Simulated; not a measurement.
# SrAs4Rh6, PBE: a self-consistent calculation at fixed positions

Program: an electronic-structure code (development build), plane waves with its own PAW datasets. The cell is a slab in vacuum. It was generated, and needn't be a real material.

## Input

Lengths are in Å, energies in eV and positions fractional. Keys for the starting density, mixing and convergence are left out.

```yaml
crystal:
  lattice:
    - [3.828788, 0.0, 0.0]
    - [0.056931, -7.255805, 0.0]
    - [0.0, 0.0, 17.632994]
  atoms:
    - { symbol: Sr, position: [0.034896, 0.721427, 0.191561] }
    - { symbol: As, position: [0.456811, 0.01071, 0.129052] }
    - { symbol: As, position: [0.565779, 0.734408, 0.322678] }
    - { symbol: As, position: [0.482829, 0.432885, 0.113656] }
    - { symbol: Rh, position: [0.986999, 0.435776, 0.030978] }
    - { symbol: Rh, position: [0.993173, 0.232523, 0.166922] }
    - { symbol: Rh, position: [0.992066, 0.019083, 0.029529] }
    - { symbol: As, position: [0.965101, 0.209774, 0.302473] }
    - { symbol: Rh, position: [0.505576, 0.416906, 0.269086] }
    - { symbol: Rh, position: [0.499495, 0.722634, 0.052075] }
    - { symbol: Rh, position: [0.501994, 0.985039, 0.261181] }
kpoints:
  mp_grid: { grid: [5, 3, 1], shift: [0.0, 0.5, 0.0] }
magnetization:
  spin_polarized: false
scf:
  occupations: { method: gaussian, width: 0.1245 }
  lower_state_search: "off"
hamiltonian:
  pseudopotentials: { kind: paw }
  xc: pbe
basis:
  ecutwfc: 420
```

## Result

- Free energy: -61384.7602 eV per cell, -5580.4327 eV per atom (its zero depends on the PAW datasets)
- Energy extrapolated to zero smearing: -61384.7179 eV per cell
- Valence electrons: 172
- k-points at the start of the run: 8
- Spin: not polarised

Electrons near each atom are the smooth valence density's integral over a sphere (radii in Å: Sr 1.40, As 1.40, Rh 1.40). The spheres may overlap, only waves up to 11 Å⁻¹ are summed, and the values aren't ionic charges.

| Atom | Electrons |
|---|---|
| Sr 1 | 8.26 |
| As 2 | 14.43 |
| As 3 | 14.35 |
| As 4 | 14.47 |
| Rh 5 | 16.17 |
| Rh 6 | 16.43 |
| Rh 7 | 15.98 |
| As 8 | 14.21 |
| Rh 9 | 16.25 |
| Rh 10 | 16.22 |
| Rh 11 | 16.66 |

Long-wave Fourier components of the smooth valence density, as its integral over the cell times exp(-iG·r), in electrons:

| h k l | d, Å | Re | Im |
|---|---|---|---|
| 0 0 1 | 17.633 | 67.4 | -116 |
| 0 0 2 | 8.816 | -22.2 | -43.7 |
| 0 1 0 | 7.256 | 3.92 | -12.2 |
| 0 1 1 | 6.710 | -14.1 | -8.86 |
| 0 1 -1 | 6.710 | 11.9 | 1.30 |
| 0 0 3 | 5.878 | 26.7 | -6.35 |
| 0 1 2 | 5.603 | -15.8 | 13.0 |
| 0 1 -2 | 5.603 | 1.77 | 13.7 |
| 0 1 3 | 4.567 | 5.02 | 18.9 |
| 0 1 -3 | 4.567 | -12.8 | 6.25 |
| 0 0 4 | 4.408 | 18.3 | -49.3 |
| 1 0 0 | 3.829 | -16.0 | 4.27 |
| 0 1 4 | 3.767 | 10.8 | 6.39 |
| 0 1 -4 | 3.767 | -7.41 | -5.33 |

This state isn't known to be the ground state.
